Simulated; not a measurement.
# Se8In2Sn2Ag3Mg, PBE: a self-consistent calculation at fixed positions

Program: an electronic-structure code (development build), plane waves with its own PAW datasets. The cell is a crystal's, with a point defect. It was generated, and needn't be a real material.

## Input

Lengths are in Å, energies in eV and positions fractional. Keys for the starting density, mixing and convergence are left out.

```yaml
crystal:
  lattice:
    - [8.237405, 0.164113, 0.110806]
    - [0.14237, 6.996786, 0.221337]
    - [0.091543, 0.210786, 7.148117]
  atoms:
    - { symbol: Se, position: [0.000787, 0.659473, 0.167893] }
    - { symbol: Se, position: [0.5136, 0.34301, 0.637897] }
    - { symbol: In, position: [0.008151, 0.626571, 0.526636] }
    - { symbol: In, position: [0.501473, 0.366352, 0.026635] }
    - { symbol: Se, position: [0.249281, 0.183889, 0.122707] }
    - { symbol: Se, position: [0.232126, 0.798877, 0.613799] }
    - { symbol: Se, position: [0.762444, 0.178588, 0.153294] }
    - { symbol: Se, position: [0.748324, 0.811773, 0.61699] }
    - { symbol: Sn, position: [0.988444, 0.375342, 0.981793] }
    - { symbol: Sn, position: [0.475101, 0.642555, 0.517063] }
    - { symbol: Ag, position: [0.226713, 0.163864, 0.507259] }
    - { symbol: Ag, position: [0.254778, 0.85427, 0.004925] }
    - { symbol: Ag, position: [0.742621, 0.187349, 0.530669] }
    - { symbol: Mg, position: [0.729177, 0.868286, 0.031128] }
    - { symbol: Se, position: [0.01933, 0.317549, 0.645734] }
    - { symbol: Se, position: [0.515981, 0.676268, 0.169428] }
kpoints:
  mp_grid: { grid: [3, 3, 3], shift: [0.5, 0.5, 0.5] }
magnetization:
  spin_polarized: false
scf:
  occupations: { method: fermi_dirac }
  lower_state_search: "off"
hamiltonian:
  pseudopotentials: { kind: paw }
  xc: pbe
basis:
  ecutwfc: 420
```

## Result

- Free energy: -91692.3142 eV per cell, -5730.7696 eV per atom (its zero depends on the PAW datasets)
- Energy extrapolated to zero smearing: -91692.2182 eV per cell
- Valence electrons: 249
- k-points at the start of the run: 14
- Spin: not polarised

Electrons near each atom are the smooth valence density's integral over a sphere (radii in Å: Se 1.40, In 1.40, Sn 1.40, Ag 1.40, Mg 1.40). The spheres may overlap, only waves up to 11 Å⁻¹ are summed, and the values aren't ionic charges.

| Atom | Electrons |
|---|---|
| Se 1 | 15.17 |
| Se 2 | 15.45 |
| In 3 | 11.87 |
| In 4 | 11.56 |
| Se 5 | 15.13 |
| Se 6 | 15.33 |
| Se 7 | 15.16 |
| Se 8 | 15.06 |
| Sn 9 | 12.43 |
| Sn 10 | 12.66 |
| Ag 11 | 18.23 |
| Ag 12 | 18.02 |
| Ag 13 | 18.21 |
| Mg 14 | 8.99 |
| Se 15 | 15.61 |
| Se 16 | 15.27 |

Long-wave Fourier components of the smooth valence density, as its integral over the cell times exp(-iG·r), in electrons:

| h k l | d, Å | Re | Im |
|---|---|---|---|
| 1 0 0 | 8.230 | 3.00 | -9.05 |
| 0 0 1 | 7.136 | -15.5 | -1.09 |
| 0 1 0 | 6.983 | -5.97 | -9.16 |
| 1 0 1 | 5.458 | 0.65 | -1.77 |
| 1 1 0 | 5.431 | 8.85 | -9.96 |
| 1 0 -1 | 5.328 | -3.28 | -10.1 |
| 1 -1 0 | 5.225 | -8.60 | 0.65 |
| 0 1 1 | 5.149 | 8.59 | 4.91 |
| 0 1 -1 | 4.847 | -3.52 | 10.2 |
| 1 1 1 | 4.459 | -2.56 | -3.62 |
| 1 -1 -1 | 4.277 | -5.76 | -2.72 |
| 1 1 -1 | 4.196 | -2.57 | -8.12 |
| 1 -1 1 | 4.157 | -7.35 | -7.29 |
| 2 0 0 | 4.115 | -14.4 | -12.7 |

This state isn't known to be the ground state.
